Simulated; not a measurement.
# H2Y2CHo, LDA: a self-consistent calculation at fixed positions

Program: an electronic-structure code (development build), plane waves with its own PAW datasets. The cell is a crystal's, with a point defect. It was generated, and needn't be a real material.

## Input

Lengths are in Å, energies in eV and positions fractional. Keys for the starting density, mixing and convergence are left out.

```yaml
crystal:
  lattice:
    - [2.052455, 3.555925, 0.011934]
    - [-2.095723, 3.580905, -0.038897]
    - [0.083393, -0.025539, 6.918787]
  atoms:
    - { symbol: H, position: [0.34269, 0.333603, 0.604995] }
    - { symbol: H, position: [0.670106, 0.690997, 0.400837] }
    - { symbol: "Y", position: [0.285367, 0.371096, 0.237618] }
    - { symbol: "Y", position: [0.638471, 0.639681, 0.767781] }
    - { symbol: C, position: [0.992157, 0.019792, 0.976843] }
    - { symbol: Ho, position: [0.028367, 0.037728, 0.485948], spin: 4.0 }
kpoints:
  mp_grid: { grid: [5, 5, 3], shift: [0.5, 0.5, 0.5] }
magnetization:
  spin_polarized: true
scf:
  occupations: { method: gaussian, width: 0.0189 }
  lower_state_search: "off"
hamiltonian:
  pseudopotentials: { kind: paw }
  xc: lda
total_charge: -1
basis:
  ecutwfc: 420
```

## Result

- Free energy: -18851.9796 eV per cell, -3141.9966 eV per atom (its zero depends on the PAW datasets)
- Energy extrapolated to zero smearing: -18851.9791 eV per cell
- Valence electrons: 50
- k-points at the start of the run: 38
- Spin: collinear
- Total spin moment of the cell: about 3.6 μB

Electrons near each atom are the smooth valence density's integral over a sphere (radii in Å: H 0.66, Y 1.40, C 1.06, Ho 1.40). The spheres may overlap, only waves up to 11 Å⁻¹ are summed, and the values aren't ionic charges. The spin moments are the program's own, from other spheres that don't overlap.

| Atom | Electrons | Spin moment, μB |
|---|---|---|
| H 1 | 0.60 | 0.00 |
| H 2 | 0.61 | 0.00 |
| Y 3 | 9.08 | 0.02 |
| Y 4 | 9.04 | 0.02 |
| C 5 | 3.31 | -0.01 |
| Ho 6 | 19.40 | 3.32 |

Long-wave Fourier components of the smooth valence density, as its integral over the cell times exp(-iG·r), in electrons:

| h k l | d, Å | Re | Im |
|---|---|---|---|
| 0 0 1 | 6.917 | -15.0 | -1.15 |
| 0 1 0 | 3.604 | 8.52 | -3.60 |
| 1 1 0 | 3.568 | 11.3 | -7.22 |
| 1 0 0 | 3.567 | 11.5 | -3.85 |
| 0 0 2 | 3.459 | 5.74 | 3.83 |
| 0 1 -1 | 3.229 | -3.54 | 3.77 |
| 1 0 1 | 3.193 | -20.6 | -0.63 |
| 1 1 -1 | 3.180 | -19.1 | 3.79 |
| 0 1 1 | 3.164 | -19.1 | 2.49 |
| 1 1 1 | 3.162 | -1.16 | 6.55 |
| 1 0 -1 | 3.148 | -2.08 | 5.85 |
| 0 1 -2 | 2.527 | 20.0 | -5.55 |
| 1 0 2 | 2.505 | 14.6 | 1.11 |
| 1 1 -2 | 2.493 | 11.9 | -6.76 |

This state isn't known to be the ground state. An open f shell has many self-consistent states, and a run often ends in a higher one.
